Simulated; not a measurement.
# CuSeCa2Si2Ni4, r2SCAN: a self-consistent calculation at fixed positions

Program: an electronic-structure code (development build), plane waves with its own PAW datasets. The cell is a stack of two films. It was generated, and needn't be a real material.

## Input

Lengths are in Å, energies in eV and positions fractional. Keys for the starting density, mixing and convergence are left out.

```yaml
crystal:
  lattice:
    - [3.84091, 0.020767, 0.095688]
    - [1.938439, 3.477346, 0.022691]
    - [0.348957, -0.105917, 14.299841]
  atoms:
    - { symbol: Cu, position: [0.497205, 0.224122, 0.050446] }
    - { symbol: Se, position: [0.170491, 0.873225, 0.156109] }
    - { symbol: Ca, position: [0.267408, 0.593049, 0.318988] }
    - { symbol: Ca, position: [0.605539, 0.912771, 0.690861] }
    - { symbol: Si, position: [0.946126, 0.248786, 0.87049] }
    - { symbol: Si, position: [0.952101, 0.243766, 0.505626] }
    - { symbol: Ni, position: [0.271009, 0.572481, 0.843899] }
    - { symbol: Ni, position: [0.612984, 0.901169, 0.479562] }
    - { symbol: Ni, position: [0.28705, 0.568344, 0.535772] }
    - { symbol: Ni, position: [0.615188, 0.909624, 0.90375] }
kpoints:
  mp_grid: { grid: [5, 5, 2], shift: [0.0, 0.5, 0.0] }
magnetization:
  spin_polarized: false
scf:
  occupations: { method: cold, width: 0.018 }
  lower_state_search: "off"
hamiltonian:
  pseudopotentials: { kind: paw }
  xc: r2scan
basis:
  ecutwfc: 500
```

## Result

- Free energy: -40415.1992 eV per cell, -4041.5199 eV per atom (its zero depends on the PAW datasets)
- Energy extrapolated to zero smearing: -40415.1991 eV per cell
- Valence electrons: 135
- k-points at the start of the run: 26
- Spin: not polarised

Electrons near each atom are the smooth valence density's integral over a sphere (radii in Å: Cu 1.40, Se 1.40, Ca 1.40, Si 1.40, Ni 1.38). The spheres may overlap, only waves up to 11 Å⁻¹ are summed, and the values aren't ionic charges.

| Atom | Electrons |
|---|---|
| Cu 1 | 18.14 |
| Se 2 | 15.01 |
| Ca 3 | 8.46 |
| Ca 4 | 8.39 |
| Si 5 | 3.76 |
| Si 6 | 3.81 |
| Ni 7 | 18.03 |
| Ni 8 | 18.07 |
| Ni 9 | 18.05 |
| Ni 10 | 18.01 |

Long-wave Fourier components of the smooth valence density, as its integral over the cell times exp(-iG·r), in electrons:

| h k l | d, Å | Re | Im |
|---|---|---|---|
| 0 0 1 | 14.286 | 7.40 | 10.7 |
| 0 0 2 | 7.143 | 31.3 | 7.87 |
| 0 0 3 | 4.762 | -40.9 | 6.65 |
| 0 0 4 | 3.571 | -3.93 | -11.6 |
| 0 1 0 | 3.466 | 8.82 | 25.7 |
| 0 1 -1 | 3.380 | 17.5 | -9.73 |
| 1 1 0 | 3.373 | -4.34 | 41.5 |
| 0 1 1 | 3.357 | 4.60 | -22.4 |
| 1 0 0 | 3.342 | -39.2 | -21.4 |
| 1 1 1 | 3.310 | -4.55 | -8.06 |
| 1 0 1 | 3.291 | -12.7 | -10.3 |
| 1 1 -1 | 3.257 | 9.28 | 21.5 |
| 1 0 -1 | 3.218 | 1.41 | 9.08 |
| 0 1 -2 | 3.137 | 19.7 | 0.81 |

This state isn't known to be the ground state.
